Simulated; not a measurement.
# Pb4Pd4, a composed functional: a self-consistent calculation at fixed positions

Program: an electronic-structure code (development build), plane waves with its own PAW datasets. The cell is a known structure type with other elements put in, at an estimated volume. It was generated, and needn't be a real material.

## Input

Lengths are in Å, energies in eV and positions fractional. Keys for the starting density, mixing and convergence are left out.

```yaml
crystal:
  lattice:
    - [5.21052, 0.0, 0.0]
    - [0.0, 4.248346, 0.0]
    - [0.0, 0.0, 7.899195]
  atoms:
    - { symbol: Pb, position: [0.25, 0.5, 0.18132] }
    - { symbol: Pb, position: [0.75, 0.5, 0.81868] }
    - { symbol: Pd, position: [0.25, 0.0, 0.41838] }
    - { symbol: Pd, position: [0.75, 0.0, 0.58162] }
    - { symbol: Pb, position: [0.25, 0.0, 0.75927] }
    - { symbol: Pb, position: [0.75, 0.0, 0.24073] }
    - { symbol: Pd, position: [0.0, 0.5, 0.5] }
    - { symbol: Pd, position: [0.5, 0.5, 0.5] }
kpoints:
  mp_grid: { grid: [4, 4, 3], shift: [0.0, 0.0, 0.0] }
magnetization:
  spin_polarized: false
scf:
  occupations: { method: fermi_dirac }
  lower_state_search: "off"
hamiltonian:
  pseudopotentials: { kind: paw }
  xc: { exchange: r2scan, correlation: pbe }
basis:
  ecutwfc: 500
```

## Result

- Free energy: -75617.8759 eV per cell, -9452.2345 eV per atom (its zero depends on the PAW datasets)
- Energy extrapolated to zero smearing: -75617.7952 eV per cell
- Valence electrons: 128
- k-points at the start of the run: 18
- Spin: not polarised

Electrons near each atom are the smooth valence density's integral over a sphere (radii in Å: Pb 1.40, Pd 1.40). The spheres may overlap, only waves up to 11 Å⁻¹ are summed, and the values aren't ionic charges.

| Atom | Electrons |
|---|---|
| Pb 1 | 12.03 |
| Pb 2 | 12.03 |
| Pd 3 | 17.65 |
| Pd 4 | 17.65 |
| Pb 5 | 12.01 |
| Pb 6 | 12.01 |
| Pd 7 | 17.63 |
| Pd 8 | 17.63 |

Long-wave Fourier components of the smooth valence density, as the integral over the cell of the density times exp(-iG·r), in electrons:

| h k l | d, Å | Re | Im |
|---|---|---|---|
| 0 0 1 | 7.899 | -51.0 | 0.00 |
| 1 0 1 | 4.349 | -12.4 | 0.00 |
| 1 0 -1 | 4.349 | 12.4 | 0.00 |
| 0 0 2 | 3.950 | 11.2 | 0.00 |
| 0 1 1 | 3.741 | -3.06 | 0.00 |
| 0 1 -1 | 3.741 | -3.06 | 0.00 |
| 1 0 2 | 3.147 | 10.7 | 0.00 |
| 1 0 -2 | 3.147 | -10.7 | 0.00 |
| 1 1 1 | 3.039 | 17.3 | 0.00 |
| 1 1 -1 | 3.039 | -17.3 | 0.00 |
| 1 -1 1 | 3.039 | 17.3 | 0.00 |
| 1 -1 -1 | 3.039 | -17.3 | 0.00 |
| 0 1 2 | 2.893 | -15.9 | 0.00 |
| 0 1 -2 | 2.893 | -15.9 | 0.00 |

This state isn't known to be the ground state.
